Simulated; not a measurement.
# AuPbTb, PBE: a self-consistent calculation at fixed positions

Program: an electronic-structure code (development build), plane waves with its own PAW datasets. The cell is strained, with displaced atoms. It was generated, and needn't be a real material.

## Input

Lengths are in Å, energies in eV and positions fractional. Keys for the starting density, mixing and convergence are left out.

```yaml
crystal:
  lattice:
    - [-0.004705, 3.419958, 3.419049]
    - [3.395158, 0.015269, 3.399074]
    - [3.402674, 3.407499, 0.007753]
  atoms:
    - { symbol: Au, position: [0.297765, 0.223381, 0.173974] }
    - { symbol: Pb, position: [0.970706, 0.990873, 0.030193] }
    - { symbol: Tb, position: [0.472339, 0.521502, 0.492442], spin: 6.0 }
kpoints:
  mp_grid: { grid: [5, 5, 5], shift: [0.0, 0.5, 0.0] }
magnetization:
  spin_polarized: true
scf:
  occupations: { method: fermi_dirac }
hamiltonian:
  pseudopotentials: { kind: paw }
  xc: pbe
basis:
  ecutwfc: 420
```

## Result

- Free energy: -35000.8705 eV per cell, -11666.9568 eV per atom (its zero depends on the PAW datasets)
- Energy extrapolated to zero smearing: -35000.7642 eV per cell
- Valence electrons: 52
- k-points at the start of the run: 63
- Spin: collinear
- Total spin moment of the cell: about 5.9 μB

Electrons near each atom are the smooth valence density's integral over a sphere (radii in Å: Au 1.40, Pb 1.40, Tb 1.40). The spheres may overlap, only waves up to 11 Å⁻¹ are summed, and the values aren't ionic charges. The spin moments are the program's own, from other spheres that don't overlap.

| Atom | Electrons | Spin moment, μB |
|---|---|---|
| Au 1 | 18.06 | 0.00 |
| Pb 2 | 12.19 | -0.01 |
| Tb 3 | 16.81 | 5.76 |

Long-wave Fourier components of the smooth valence density, as its integral over the cell times exp(-iG·r), in electrons:

| h k l | d, Å | Re | Im |
|---|---|---|---|
| 1 0 0 | 3.945 | -8.40 | -14.3 |
| 1 1 1 | 3.938 | -9.00 | 12.7 |
| 0 0 1 | 3.926 | 2.14 | -15.0 |
| 0 1 0 | 3.914 | -1.74 | -11.6 |
| 1 0 1 | 3.406 | 8.00 | 0.42 |
| 1 1 0 | 3.405 | 7.96 | 4.22 |
| 0 1 1 | 3.401 | 10.6 | -9.99 |
| 2 1 1 | 2.418 | 24.1 | 4.21 |
| 1 0 -1 | 2.411 | 21.3 | -3.22 |
| 1 1 2 | 2.408 | 21.3 | 7.25 |
| 1 -1 0 | 2.406 | 22.9 | -0.57 |
| 1 2 1 | 2.402 | 23.1 | 4.67 |
| 0 1 -1 | 2.398 | 23.4 | -3.14 |
| 2 1 0 | 2.060 | -0.65 | 6.75 |

This state isn't known to be the ground state. An open f shell has many self-consistent states, and a run often ends in a higher one.
